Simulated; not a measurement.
# ThAl2, PBE: a self-consistent calculation at fixed positions

Program: an electronic-structure code (development build), plane waves with its own PAW datasets. The cell is a crystal's, with a point defect. It was generated, and needn't be a real material.

## Input

Lengths are in Å, energies in eV and positions fractional. Keys for the starting density, mixing and convergence are left out.

```yaml
crystal:
  lattice:
    - [4.337229, 0.103883, 0.017468]
    - [-2.078649, 3.750923, 0.025853]
    - [0.016568, 0.037881, 4.046664]
  atoms:
    - { symbol: Th, position: [0.321552, 0.635198, 0.485132] }
    - { symbol: Al, position: [0.671219, 0.313542, 0.45238] }
    - { symbol: Al, position: [0.074821, 0.047965, 0.025386] }
kpoints:
  mp_grid: { grid: [5, 5, 5], shift: [0.5, 0.5, 0.0] }
magnetization:
  spin_polarized: false
scf:
  occupations: { method: fermi_dirac }
  lower_state_search: "off"
hamiltonian:
  pseudopotentials: { kind: paw }
  xc: pbe
basis:
  ecutwfc: 420
```

## Result

- Free energy: -14305.4552 eV per cell, -4768.4851 eV per atom (its zero depends on the PAW datasets)
- Energy extrapolated to zero smearing: -14305.4182 eV per cell
- Valence electrons: 18
- k-points at the start of the run: 63
- Spin: not polarised

Electrons near each atom are the smooth valence density's integral over a sphere (radii in Å: Th 1.40, Al 1.40). The spheres may overlap, only waves up to 11 Å⁻¹ are summed, and the values aren't ionic charges.

| Atom | Electrons |
|---|---|
| Th 1 | 8.92 |
| Al 2 | 2.73 |
| Al 3 | 2.02 |

Long-wave Fourier components of the smooth valence density, as the integral over the cell of the density times exp(-iG·r), in electrons:

| h k l | d, Å | Re | Im |
|---|---|---|---|
| 0 0 1 | 4.046 | -6.24 | -1.20 |
| 1 0 0 | 3.844 | -2.05 | -4.76 |
| 0 1 0 | 3.799 | -3.21 | 2.86 |
| 1 -1 0 | 3.690 | -1.78 | 4.02 |
| 1 0 1 | 2.809 | 1.66 | 2.57 |
| 0 1 1 | 2.795 | 2.63 | -2.02 |
| 1 0 -1 | 2.765 | 2.02 | 2.27 |
| 0 1 -1 | 2.745 | 2.27 | -2.29 |
| 1 -1 -1 | 2.730 | 1.41 | -2.71 |
| 1 -1 1 | 2.723 | 1.77 | -2.48 |
| 1 1 0 | 2.233 | 1.42 | 0.44 |
| 2 -1 0 | 2.167 | 1.28 | -0.01 |
| 1 -2 0 | 2.143 | 1.06 | -0.39 |
| 0 0 2 | 2.023 | 0.99 | 0.24 |

This state isn't known to be the ground state.
